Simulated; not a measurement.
# Ag4Lu, PBE: a self-consistent calculation at fixed positions

Program: an electronic-structure code (development build), plane waves with its own PAW datasets. The cell matches entry 2105365 of the Crystallography Open Database, at 1.031 times its volume per atom.

## Input

Lengths are in Å, energies in eV and positions fractional. Keys for the starting density, mixing and convergence are left out.

```yaml
crystal:
  lattice:
    - [0.0, 0.0, 4.200195]
    - [3.36856, -3.36856, 2.100097]
    - [3.36856, 3.36856, -2.100097]
  atoms:
    - { symbol: Ag, position: [0.4, 0.8, 0.6] }
    - { symbol: Ag, position: [0.2, 0.4, 0.8] }
    - { symbol: Ag, position: [0.6, 0.2, 0.4] }
    - { symbol: Ag, position: [0.8, 0.6, 0.2] }
    - { symbol: Lu, position: [0.0, 0.0, 0.0] }
kpoints:
  mp_grid: { grid: [5, 4, 4], shift: [0.5, 0.0, 0.0] }
magnetization:
  spin_polarized: false
scf:
  occupations: { method: fermi_dirac }
  lower_state_search: "off"
hamiltonian:
  pseudopotentials: { kind: paw }
  xc: pbe
basis:
  ecutwfc: 420
```

## Result

- Free energy: -45095.7244 eV per cell, -9019.1449 eV per atom (its zero depends on the PAW datasets)
- Energy extrapolated to zero smearing: -45095.6915 eV per cell
- Valence electrons: 101
- k-points at the start of the run: 42
- Spin: not polarised

Electrons near each atom are the smooth valence density's integral over a sphere (radii in Å: Ag 1.40, Lu 1.40). The spheres may overlap, only waves up to 11 Å⁻¹ are summed, and the values aren't ionic charges.

| Atom | Electrons |
|---|---|
| Ag 1 | 18.09 |
| Ag 2 | 18.09 |
| Ag 3 | 18.09 |
| Ag 4 | 18.09 |
| Lu 5 | 22.86 |

Long-wave Fourier components of the smooth valence density, as its integral over the cell times exp(-iG·r), in electrons:

| h k l | d, Å | Re | Im |
|---|---|---|---|
| 0 0 1 | 4.764 | 5.02 | 0.00 |
| 0 1 0 | 4.764 | 5.02 | 0.00 |
| 1 0 0 | 3.564 | 4.62 | 0.00 |
| 1 0 -1 | 3.564 | 4.62 | 0.00 |
| 1 1 0 | 3.564 | 4.62 | 0.00 |
| 1 1 -1 | 3.564 | 4.63 | 0.00 |
| 0 1 1 | 3.369 | 4.56 | 0.00 |
| 0 1 -1 | 3.369 | 4.57 | 0.00 |
| 1 0 1 | 2.448 | 57.2 | 0.00 |
| 1 0 -2 | 2.448 | 4.46 | 0.00 |
| 1 1 1 | 2.448 | 4.46 | 0.00 |
| 1 1 -2 | 2.448 | 57.2 | 0.00 |
| 1 2 0 | 2.448 | 57.2 | 0.00 |
| 1 2 -1 | 2.448 | 4.46 | 0.00 |

This state isn't known to be the ground state.
